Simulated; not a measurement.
# Yb2Si2O6, PBE: a self-consistent calculation at fixed positions

Program: an electronic-structure code (development build), plane waves with its own PAW datasets. The cell is disordered. It was generated, and needn't be a real material.

## Input

Lengths are in Å, energies in eV and positions fractional. Keys for the starting density, mixing and convergence are left out.

```yaml
crystal:
  lattice:
    - [5.467784, -0.098554, -3.033728]
    - [1.732533, 5.314141, -0.404211]
    - [0.841601, 0.463458, 4.273791]
  atoms:
    - { symbol: Yb, position: [0.097884, 0.129591, 0.880049] }
    - { symbol: Yb, position: [0.285709, 0.587326, 0.648016] }
    - { symbol: Si, position: [0.822636, 0.963972, 0.18396] }
    - { symbol: Si, position: [0.50907, 0.989663, 0.689572] }
    - { symbol: O, position: [0.676265, 0.772364, 0.42067] }
    - { symbol: O, position: [0.85924, 0.445667, 0.313125] }
    - { symbol: O, position: [0.099174, 0.537216, 0.081223] }
    - { symbol: O, position: [0.433562, 0.695829, 0.19773] }
    - { symbol: O, position: [0.787378, 0.559893, 0.880336] }
    - { symbol: O, position: [0.667577, 0.408087, 0.530404] }
kpoints:
  mp_grid: { grid: [3, 4, 5], shift: [0.0, 0.5, 0.5] }
magnetization:
  spin_polarized: false
scf:
  occupations: { method: fermi_dirac }
  lower_state_search: "off"
hamiltonian:
  pseudopotentials: { kind: paw }
  xc: pbe
basis:
  ecutwfc: 420
```

## Result

- Free energy: -32251.1248 eV per cell, -3225.1125 eV per atom (its zero depends on the PAW datasets)
- Energy extrapolated to zero smearing: -32250.9652 eV per cell
- Valence electrons: 92
- k-points at the start of the run: 30
- Spin: not polarised

Electrons near each atom are the smooth valence density's integral over a sphere (radii in Å: Yb 1.40, Si 1.40, O 0.95). The spheres may overlap, only waves up to 11 Å⁻¹ are summed, and the values aren't ionic charges.

| Atom | Electrons |
|---|---|
| Yb 1 | 22.02 |
| Yb 2 | 21.99 |
| Si 3 | 3.20 |
| Si 4 | 3.19 |
| O 5 | 5.51 |
| O 6 | 5.38 |
| O 7 | 5.47 |
| O 8 | 5.46 |
| O 9 | 5.36 |
| O 10 | 5.40 |

Long-wave Fourier components of the smooth valence density, as its integral over the cell times exp(-iG·r), in electrons:

| h k l | d, Å | Re | Im |
|---|---|---|---|
| 1 0 0 | 5.607 | 10.0 | -16.3 |
| 0 1 0 | 5.259 | -19.4 | 5.44 |
| 1 1 0 | 4.702 | 10.2 | -16.4 |
| 0 0 1 | 4.088 | 1.02 | 18.4 |
| 1 0 -1 | 4.043 | -0.93 | -11.1 |
| 0 1 1 | 3.586 | 22.1 | -12.0 |
| 1 -1 0 | 3.320 | 6.41 | 18.6 |
| 1 1 -1 | 3.282 | -7.75 | -25.8 |
| 1 -1 -1 | 3.134 | 17.4 | -13.6 |
| 0 1 -1 | 2.959 | 8.13 | -11.2 |
| 1 1 1 | 2.920 | -7.95 | -3.97 |
| 2 1 0 | 2.912 | 4.97 | -26.9 |
| 1 0 1 | 2.862 | 34.9 | 0.55 |
| 2 0 -1 | 2.816 | 7.94 | -0.10 |

This state isn't known to be the ground state.
